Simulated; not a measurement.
# Sr2RuO4, r2SCAN with spin-orbit coupling: a self-consistent calculation at fixed positions

Program: an electronic-structure code (development build), plane waves with its own PAW datasets. The cell matches entry 1542588 of the Crystallography Open Database, at 1.045 times its volume per atom.

## Input

Lengths are in Å, energies in eV and positions fractional. Keys for the starting density, mixing and convergence are left out.

```yaml
crystal:
  lattice:
    - [0.0, 3.928592, 0.0]
    - [3.928592, 0.0, 0.0]
    - [1.964296, 1.964296, -6.44549]
  atoms:
    - { symbol: Sr, position: [0.3538, 0.3538, 0.2924] }
    - { symbol: Sr, position: [0.6462, 0.6462, 0.7076] }
    - { symbol: Ru, position: [0.0, 0.0, 0.0], spin: 2, spin_axis: [0.27987, 0.27987, -0.91834] }
    - { symbol: O, position: [0.5, 0.0, 0.0] }
    - { symbol: O, position: [0.0, 0.5, 0.0] }
    - { symbol: O, position: [0.163, 0.163, 0.674] }
    - { symbol: O, position: [0.837, 0.837, 0.326] }
kpoints:
  mp_grid: { grid: [5, 5, 3], shift: [0.5, 0.5, 0.5] }
magnetization:
  noncollinear: true
  spin_orbit: true
scf:
  occupations: { method: fermi_dirac, width: 0.1075 }
hamiltonian:
  pseudopotentials: { kind: paw_fr }
  xc: r2scan
basis:
  ecutwfc: 500
```

## Result

- Free energy: -15266.0332 eV per cell, -2180.8619 eV per atom (its zero depends on the PAW datasets)
- Energy extrapolated to zero smearing: -15266.0070 eV per cell
- Valence electrons: 60
- k-points at the start of the run: 24
- Spin: spinor wavefunctions
- Total spin moment of the cell: about (0.6, 0.6, -1.8) μB

Electrons near each atom are the smooth valence density's integral over a sphere (radii in Å: Sr 1.40, Ru 1.40, O 0.95). The spheres may overlap, only waves up to 11 Å⁻¹ are summed, and the values aren't ionic charges. The spin moments are the program's own, under a smooth weight round each atom that overlaps its neighbours', so an atom can show some of a neighbour's spin and they needn't add up to the total.

| Atom | Electrons | Spin moment (x, y, z), μB |
|---|---|---|
| Sr 1 | 8.05 | 0.00, 0.00, 0.00 |
| Sr 2 | 8.05 | 0.00, 0.00, 0.00 |
| Ru 3 | 15.62 | 0.35, 0.35, -1.16 |
| O 4 | 5.77 | 0.10, 0.10, -0.33 |
| O 5 | 5.77 | 0.10, 0.10, -0.33 |
| O 6 | 5.64 | 0.02, 0.02, -0.07 |
| O 7 | 5.64 | 0.02, 0.02, -0.07 |

Long-wave Fourier components of the smooth valence density, as its integral over the cell times exp(-iG·r), in electrons:

| h k l | d, Å | Re | Im |
|---|---|---|---|
| 0 0 1 | 6.446 | 15.8 | 0.00 |
| 0 1 0 | 3.758 | 9.40 | 0.00 |
| 0 1 1 | 3.758 | 9.40 | 0.00 |
| 1 0 0 | 3.758 | 9.40 | 0.00 |
| 1 0 1 | 3.758 | 9.40 | 0.00 |
| 0 0 2 | 3.223 | 5.16 | 0.00 |
| 0 1 2 | 2.899 | 8.49 | 0.00 |
| 0 1 -1 | 2.899 | 8.49 | 0.00 |
| 1 0 2 | 2.899 | 8.49 | 0.00 |
| 1 0 -1 | 2.899 | 8.49 | 0.00 |
| 1 1 1 | 2.778 | 17.4 | 0.00 |
| 1 -1 0 | 2.778 | 17.4 | 0.00 |
| 1 1 0 | 2.551 | -5.63 | 0.00 |
| 1 1 2 | 2.551 | -5.63 | 0.00 |

This state isn't known to be the ground state.
